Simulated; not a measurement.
# Zn2P2Yb, ωPBEh: a self-consistent calculation at fixed positions

Program: an electronic-structure code (development build), plane waves with its own PAW datasets. The cell is strained, with displaced atoms. It was generated, and needn't be a real material.

## Input

Lengths are in Å, energies in eV and positions fractional. Keys for the starting density, mixing and convergence are left out.

```yaml
crystal:
  lattice:
    - [2.003865, 3.541823, 0.00669]
    - [-1.970256, 3.522419, 0.033695]
    - [-0.045137, 0.038971, 6.783771]
  atoms:
    - { symbol: Zn, position: [0.398434, 0.345074, 0.597046] }
    - { symbol: Zn, position: [0.708927, 0.622579, 0.381071] }
    - { symbol: P, position: [0.360383, 0.308074, 0.268447] }
    - { symbol: P, position: [0.717122, 0.6036, 0.751385] }
    - { symbol: Yb, position: [0.969707, 0.006052, 0.982089] }
kpoints:
  mp_grid: { grid: [3, 3, 2], shift: [0, 0, 0] }
magnetization:
  spin_polarized: false
scf:
  occupations: { method: cold, width: 0.01 }
hamiltonian:
  pseudopotentials: { kind: paw }
  xc: wpbeh
basis:
  ecutwfc: 420
```

## Result

The hybrid ran on the mesh above. Its free energy and density were then corrected to a 5×5×3 mesh, by adding the change that a PBE run showed between the two meshes.

- Free energy: -21940.1000 eV per cell, -4388.0200 eV per atom (its zero depends on the PAW datasets)
- Valence electrons: 58
- k-points at the start of the run: 10
- Spin: not polarised

Electrons near each atom are the smooth valence density's integral over a sphere (radii in Å: Zn 1.40, P 1.39, Yb 1.40). The spheres may overlap, only waves up to 11 Å⁻¹ are summed, and the values aren't ionic charges.

| Atom | Electrons |
|---|---|
| Zn 1 | 11.49 |
| Zn 2 | 11.41 |
| P 3 | 4.74 |
| P 4 | 4.74 |
| Yb 5 | 22.17 |

Long-wave Fourier components of the smooth valence density, as its integral over the cell times exp(-iG·r), in electrons:

| h k l | d, Å | Re | Im |
|---|---|---|---|
| 0 0 1 | 6.783 | 4.22 | 1.34 |
| 1 1 0 | 3.532 | 10.7 | 3.79 |
| 1 0 0 | 3.478 | 5.91 | 7.31 |
| 0 1 0 | 3.449 | 3.46 | -2.66 |
| 0 0 2 | 3.392 | 16.4 | 5.10 |
| 1 1 1 | 3.147 | 13.5 | 5.48 |
| 1 1 -1 | 3.118 | 26.8 | -3.88 |
| 1 0 -1 | 3.103 | 19.1 | 1.23 |
| 0 1 1 | 3.096 | 30.5 | 3.47 |
| 1 0 1 | 3.087 | 28.6 | 1.76 |
| 0 1 -1 | 3.053 | 19.8 | -1.44 |
| 1 1 2 | 2.461 | 27.4 | 3.96 |
| 0 1 2 | 2.439 | 2.71 | -0.24 |
| 1 0 -2 | 2.436 | 24.2 | -5.30 |

This state isn't known to be the ground state.
